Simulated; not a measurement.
# Ta5As4, a composed functional: a self-consistent calculation at fixed positions

Program: an electronic-structure code (development build), plane waves with its own PAW datasets. The cell is strained, with displaced atoms. It was generated, and needn't be a real material.

## Input

Lengths are in Å, energies in eV and positions fractional. Keys for the starting density, mixing and convergence are left out.

```yaml
crystal:
  lattice:
    - [-0.005512, 0.012967, 3.430381]
    - [4.992375, -4.89937, 1.688796]
    - [5.007595, 4.909079, -1.704541]
  atoms:
    - { symbol: Ta, position: [0.031057, 0.991662, 0.995436] }
    - { symbol: As, position: [0.28253, 0.75459, 0.34135] }
    - { symbol: As, position: [0.065325, 0.650968, 0.752255] }
    - { symbol: As, position: [0.68575, 0.239656, 0.664101] }
    - { symbol: As, position: [0.914166, 0.348821, 0.226328] }
    - { symbol: Ta, position: [0.355059, 0.939576, 0.668469] }
    - { symbol: Ta, position: [0.288525, 0.332456, 0.94252] }
    - { symbol: Ta, position: [0.604107, 0.067459, 0.330355] }
    - { symbol: Ta, position: [0.690486, 0.671798, 0.056657] }
kpoints:
  mp_grid: { grid: [6, 3, 3], shift: [0.5, 0.5, 0.5] }
magnetization:
  spin_polarized: false
scf:
  occupations: { method: gaussian, width: 0.0661 }
  lower_state_search: "off"
hamiltonian:
  pseudopotentials: { kind: paw }
  xc: { exchange: { rpbe: 0.4, pbe: 0.6 }, correlation: lyp }
basis:
  ecutwfc: 420
```

## Result

- Free energy: -69061.1137 eV per cell, -7673.4571 eV per atom (its zero depends on the PAW datasets)
- Energy extrapolated to zero smearing: -69061.1088 eV per cell
- Valence electrons: 125
- k-points at the start of the run: 27
- Spin: not polarised

Electrons near each atom are the smooth valence density's integral over a sphere (radii in Å: Ta 1.40, As 1.40). The spheres may overlap, only waves up to 11 Å⁻¹ are summed, and the values aren't ionic charges.

| Atom | Electrons |
|---|---|
| Ta 1 | 11.34 |
| As 2 | 14.28 |
| As 3 | 14.33 |
| As 4 | 14.34 |
| As 5 | 14.43 |
| Ta 6 | 11.30 |
| Ta 7 | 11.35 |
| Ta 8 | 11.23 |
| Ta 9 | 11.35 |

Long-wave Fourier components of the smooth valence density, as its integral over the cell times exp(-iG·r), in electrons:

| h k l | d, Å | Re | Im |
|---|---|---|---|
| 0 0 1 | 7.014 | 9.16 | 0.74 |
| 0 1 0 | 7.000 | 6.41 | 0.29 |
| 0 1 1 | 5.000 | -9.44 | -0.31 |
| 0 1 -1 | 4.911 | -9.96 | -1.54 |
| 0 0 2 | 3.507 | -20.0 | -2.15 |
| 0 2 0 | 3.500 | -18.8 | -0.22 |
| 1 0 -1 | 3.248 | 6.46 | -0.23 |
| 1 0 0 | 3.246 | 5.03 | -2.44 |
| 1 1 0 | 3.241 | 8.44 | -0.03 |
| 1 1 -1 | 3.231 | 8.85 | -3.06 |
| 0 1 2 | 3.158 | -2.19 | 2.32 |
| 0 2 1 | 3.155 | 14.1 | 3.32 |
| 0 1 -2 | 3.113 | 15.4 | -0.47 |
| 0 2 -1 | 3.109 | -2.67 | 2.22 |

This state isn't known to be the ground state.
